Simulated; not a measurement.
# F6CoSn, PBE: a self-consistent calculation at fixed positions

Program: an electronic-structure code (development build), plane waves with its own PAW datasets. The cell is a slab in vacuum. It was generated, and needn't be a real material.

## Input

Lengths are in Å, energies in eV and positions fractional. Keys for the starting density, mixing and convergence are left out.

```yaml
crystal:
  lattice:
    - [5.378097, 0.0, 0.0]
    - [-2.698482, 4.898299, 0.0]
    - [0.0, 0.0, 16.267133]
  atoms:
    - { symbol: F, position: [0.836833, 0.212874, 0.029898] }
    - { symbol: F, position: [0.679365, 0.048746, 0.195692] }
    - { symbol: F, position: [0.198751, 0.111964, 0.145185] }
    - { symbol: F, position: [0.290692, 0.714524, 0.062186] }
    - { symbol: F, position: [0.824119, 0.550101, 0.188544] }
    - { symbol: F, position: [0.28594, 0.45771, 0.232812] }
    - { symbol: Co, position: [0.570394, 0.460984, 0.057077] }
    - { symbol: Sn, position: [0.252197, 0.842413, 0.179007] }
kpoints:
  mp_grid: { grid: [4, 4, 1], shift: [0.5, 0.5, 0.0] }
magnetization:
  spin_polarized: false
scf:
  occupations: { method: fermi_dirac }
  lower_state_search: "off"
hamiltonian:
  pseudopotentials: { kind: paw }
  xc: pbe
basis:
  ecutwfc: 420
```

## Result

- Free energy: -15991.9290 eV per cell, -1998.9911 eV per atom (its zero depends on the PAW datasets)
- Energy extrapolated to zero smearing: -15991.6407 eV per cell
- Valence electrons: 73
- k-points at the start of the run: 8
- Spin: not polarised

Electrons near each atom are the smooth valence density's integral over a sphere (radii in Å: F 0.96, Co 1.39, Sn 1.40). The spheres may overlap, only waves up to 11 Å⁻¹ are summed, and the values aren't ionic charges.

| Atom | Electrons |
|---|---|
| F 1 | 6.49 |
| F 2 | 6.62 |
| F 3 | 6.79 |
| F 4 | 6.64 |
| F 5 | 6.60 |
| F 6 | 6.53 |
| Co 7 | 15.43 |
| Sn 8 | 12.68 |

Long-wave Fourier components of the smooth valence density, as the integral over the cell of the density times exp(-iG·r), in electrons:

| h k l | d, Å | Re | Im |
|---|---|---|---|
| 0 0 1 | 16.267 | 44.7 | -47.5 |
| 0 0 2 | 8.134 | -3.21 | -44.6 |
| 0 0 3 | 5.422 | -15.3 | -10.5 |
| 0 1 0 | 4.898 | -9.64 | -0.57 |
| 1 -1 0 | 4.718 | -4.95 | -6.31 |
| 1 0 0 | 4.711 | -10.8 | -5.60 |
| 0 1 1 | 4.690 | -5.47 | -0.15 |
| 0 1 -1 | 4.690 | -11.2 | -4.87 |
| 1 -1 1 | 4.532 | -5.92 | -1.31 |
| 1 -1 -1 | 4.532 | 3.03 | -10.5 |
| 1 0 1 | 4.525 | -17.7 | 5.22 |
| 1 0 -1 | 4.525 | -0.58 | -3.78 |
| 0 1 2 | 4.196 | -6.59 | -4.18 |
| 0 1 -2 | 4.196 | -11.0 | -8.65 |

This state isn't known to be the ground state. Spin polarisation was switched off, and a magnetic state may lie much lower.
